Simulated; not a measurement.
# Cd6Lu2, PBE: a self-consistent calculation at fixed positions

Program: an electronic-structure code (development build), plane waves with its own PAW datasets. The cell is strained, with displaced atoms. It was generated, and needn't be a real material.

## Input

Lengths are in Å, energies in eV and positions fractional. Keys for the starting density, mixing and convergence are left out.

```yaml
crystal:
  lattice:
    - [3.770595, 5.215537, 0.050324]
    - [3.664241, -5.143333, -0.029962]
    - [-0.013606, -0.036421, -4.720098]
  atoms:
    - { symbol: Cd, position: [0.31177, 0.109622, 0.764724] }
    - { symbol: Cd, position: [0.683996, 0.882034, 0.246631] }
    - { symbol: Cd, position: [0.120593, 0.316039, 0.250254] }
    - { symbol: Cd, position: [0.874246, 0.682046, 0.737323] }
    - { symbol: Lu, position: [0.363541, 0.629536, 0.753514] }
    - { symbol: Lu, position: [0.631351, 0.371767, 0.248052] }
    - { symbol: Cd, position: [0.820494, 0.1734, 0.750191] }
    - { symbol: Cd, position: [0.161565, 0.820796, 0.249281] }
kpoints:
  mp_grid: { grid: [3, 3, 4], shift: [0.5, 0.0, 0.5] }
magnetization:
  spin_polarized: false
scf:
  occupations: { method: fermi_dirac }
  lower_state_search: "off"
hamiltonian:
  pseudopotentials: { kind: paw }
  xc: pbe
basis:
  ecutwfc: 420
```

## Result

- Free energy: -78993.3091 eV per cell, -9874.1636 eV per atom (its zero depends on the PAW datasets)
- Energy extrapolated to zero smearing: -78993.2404 eV per cell
- Valence electrons: 170
- k-points at the start of the run: 18
- Spin: not polarised

Electrons near each atom are the smooth valence density's integral over a sphere (radii in Å: Cd 1.40, Lu 1.40). The spheres may overlap, only waves up to 11 Å⁻¹ are summed, and the values aren't ionic charges.

| Atom | Electrons |
|---|---|
| Cd 1 | 18.81 |
| Cd 2 | 18.82 |
| Cd 3 | 18.81 |
| Cd 4 | 18.82 |
| Lu 5 | 22.80 |
| Lu 6 | 22.80 |
| Cd 7 | 18.80 |
| Cd 8 | 18.81 |

Long-wave Fourier components of the smooth valence density, as its integral over the cell times exp(-iG·r), in electrons:

| h k l | d, Å | Re | Im |
|---|---|---|---|
| 1 0 0 | 6.097 | -1.03 | 0.72 |
| 0 1 0 | 5.983 | -2.41 | 1.04 |
| 1 -1 0 | 5.178 | -0.58 | -0.84 |
| 0 0 1 | 4.720 | 1.36 | -0.13 |
| 1 0 -1 | 3.757 | -10.4 | -1.02 |
| 1 1 0 | 3.717 | 12.8 | 1.01 |
| 0 1 1 | 3.714 | -6.80 | -0.63 |
| 1 0 1 | 3.708 | 6.53 | -3.07 |
| 0 1 -1 | 3.697 | 9.63 | -2.51 |
| 1 -1 -1 | 3.515 | 5.40 | 2.00 |
| 1 -1 1 | 3.462 | -5.41 | -1.57 |
| 2 -1 0 | 3.155 | -2.22 | -0.95 |
| 1 -2 0 | 3.107 | -4.15 | -0.92 |
| 2 0 0 | 3.048 | -36.8 | -2.26 |

This state isn't known to be the ground state.
